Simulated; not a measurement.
# Sc2Co4, PBE: a self-consistent calculation at fixed positions

Program: an electronic-structure code (development build), plane waves with its own PAW datasets. The cell matches entry 1524430 of the Crystallography Open Database, at 0.967 times its volume per atom.

## Input

Lengths are in Å, energies in eV and positions fractional. Keys for the starting density, mixing and convergence are left out.

```yaml
crystal:
  lattice:
    - [0.0, 3.40615278, 3.40615278]
    - [3.40615278, 0.0, 3.40615278]
    - [3.40615278, 3.40615278, 0.0]
  atoms:
    - { symbol: Sc, position: [0.0, 0.0, 0.0] }
    - { symbol: Sc, position: [0.25, 0.25, 0.25] }
    - { symbol: Co, position: [0.625, 0.625, 0.625] }
    - { symbol: Co, position: [0.125, 0.625, 0.625] }
    - { symbol: Co, position: [0.625, 0.625, 0.125] }
    - { symbol: Co, position: [0.625, 0.125, 0.625] }
kpoints:
  mp_grid: { grid: [5, 5, 5], shift: [0.0, 0.0, 0.0] }
magnetization:
  spin_polarized: false
scf:
  occupations: { method: gaussian, width: 0.0137 }
  lower_state_search: "off"
hamiltonian:
  pseudopotentials: { kind: paw }
  xc: pbe
basis:
  ecutwfc: 420
```

## Result

- Free energy: -24778.2407 eV per cell, -4129.7068 eV per atom (its zero depends on the PAW datasets)
- Energy extrapolated to zero smearing: -24778.2401 eV per cell
- Valence electrons: 90
- k-points at the start of the run: 10
- Spin: not polarised

Electrons near each atom are the smooth valence density's integral over a sphere (radii in Å: Sc 1.40, Co 1.39). The spheres may overlap, only waves up to 11 Å⁻¹ are summed, and the values aren't ionic charges.

| Atom | Electrons |
|---|---|
| Sc 1 | 9.81 |
| Sc 2 | 9.81 |
| Co 3 | 17.08 |
| Co 4 | 17.08 |
| Co 5 | 17.08 |
| Co 6 | 17.08 |

Long-wave Fourier components of the smooth valence density, as its integral over the cell times exp(-iG·r), in electrons:

| h k l | d, Å | Re | Im |
|---|---|---|---|
| 0 1 0 | 3.933 | -12.3 | 12.3 |
| 1 0 0 | 3.933 | -12.3 | 12.3 |
| 1 1 1 | 3.933 | -12.3 | -12.3 |
| 0 0 1 | 3.933 | -12.3 | 12.3 |
| 0 1 -1 | 2.409 | 10.2 | 0.00 |
| 1 0 -1 | 2.409 | 10.2 | 0.00 |
| 1 2 1 | 2.409 | 10.2 | 0.00 |
| 1 -1 0 | 2.409 | 10.2 | 0.00 |
| 2 1 1 | 2.409 | 10.2 | 0.00 |
| 1 1 2 | 2.409 | 10.2 | 0.00 |
| 1 2 0 | 2.054 | 18.0 | 18.0 |
| 2 1 0 | 2.054 | 18.0 | 18.0 |
| 0 2 1 | 2.054 | 18.0 | 18.0 |
| 1 1 -1 | 2.054 | 18.0 | -18.0 |

This state isn't known to be the ground state.
